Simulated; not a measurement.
# N4Al8C3, a composed functional: a self-consistent calculation at fixed positions

Program: an electronic-structure code (development build), plane waves with its own PAW datasets. The cell is a known structure type with other elements put in, at an estimated volume, with no exact symmetry. It was generated, and needn't be a real material.

## Input

Lengths are in Å, energies in eV and positions fractional. Keys for the starting density, mixing and convergence are left out.

```yaml
crystal:
  lattice:
    - [3.28693677, -0.0002938, -0.0009959]
    - [-1.64372318, 2.8460501, 0.000386]
    - [-0.00552149, -1.89800567, 18.78502846]
  atoms:
    - { symbol: "N", position: [0.110665, 0.156122, 0.306494] }
    - { symbol: "N", position: [0.858232, 0.827018, 0.69965] }
    - { symbol: Al, position: [0.210975, 0.378781, 0.454931] }
    - { symbol: Al, position: [0.858655, 0.727902, 0.53977] }
    - { symbol: "N", position: [0.751406, 0.433569, 0.155841] }
    - { symbol: "N", position: [0.233628, 0.528994, 0.829325] }
    - { symbol: Al, position: [0.756165, 0.516823, 0.331001] }
    - { symbol: Al, position: [0.277558, 0.382452, 0.67257] }
    - { symbol: C, position: [0.809254, 0.67641, 0.427391] }
    - { symbol: C, position: [0.169373, 0.409402, 0.568637] }
    - { symbol: Al, position: [0.716419, 0.378172, 0.064641] }
    - { symbol: Al, position: [0.312495, 0.613987, 0.941637] }
    - { symbol: Al, position: [0.041227, 0.164619, 0.186136] }
    - { symbol: Al, position: [0.027771, 0.912268, 0.808844] }
    - { symbol: C, position: [0.979225, 0.028528, 0.993185] }
kpoints:
  mp_grid: { grid: [6, 6, 1], shift: [0.0, 0.5, 0.5] }
magnetization:
  spin_polarized: false
scf:
  occupations: { method: fermi_dirac }
  lower_state_search: "off"
hamiltonian:
  pseudopotentials: { kind: paw }
  xc: { exchange: { b88: 0.58, pbe: 0.42 }, correlation: pbesol }
basis:
  ecutwfc: 420
```

## Result

- Free energy: -6632.1267 eV per cell, -442.1418 eV per atom (its zero depends on the PAW datasets)
- Energy extrapolated to zero smearing: -6632.0819 eV per cell
- Valence electrons: 56
- k-points at the start of the run: 18
- Spin: not polarised

Electrons near each atom are the smooth valence density's integral over a sphere (radii in Å: N 1.02, Al 1.40, C 1.06). The spheres may overlap, only waves up to 11 Å⁻¹ are summed, and the values aren't ionic charges.

| Atom | Electrons |
|---|---|
| N 1 | 4.95 |
| N 2 | 5.08 |
| Al 3 | 3.27 |
| Al 4 | 3.22 |
| N 5 | 5.17 |
| N 6 | 5.06 |
| Al 7 | 3.25 |
| Al 8 | 3.32 |
| C 9 | 4.21 |
| C 10 | 4.07 |
| Al 11 | 2.85 |
| Al 12 | 2.46 |
| Al 13 | 2.83 |
| Al 14 | 3.19 |
| C 15 | 3.81 |

Long-wave Fourier components of the smooth valence density, as its integral over the cell times exp(-iG·r), in electrons:

| h k l | d, Å | Re | Im |
|---|---|---|---|
| 0 0 1 | 18.785 | -2.22 | 0.27 |
| 0 0 2 | 9.393 | -1.71 | 0.31 |
| 0 0 3 | 6.262 | -0.18 | -1.94 |
| 0 0 4 | 4.696 | -0.48 | -0.44 |
| 0 0 5 | 3.757 | 1.28 | 2.61 |
| 0 0 6 | 3.131 | 8.91 | 2.06 |
| 1 -1 0 | 2.843 | 9.25 | 1.77 |
| 1 0 0 | 2.842 | 10.4 | 0.89 |
| 0 1 -1 | 2.842 | 7.27 | -1.22 |
| 1 -1 1 | 2.832 | -9.58 | 0.20 |
| 1 0 -1 | 2.832 | -4.91 | 0.29 |
| 0 1 0 | 2.832 | -4.90 | -0.30 |
| 1 -1 -1 | 2.791 | 2.41 | -0.22 |
| 0 1 -2 | 2.790 | 1.27 | -0.81 |

This state isn't known to be the ground state.
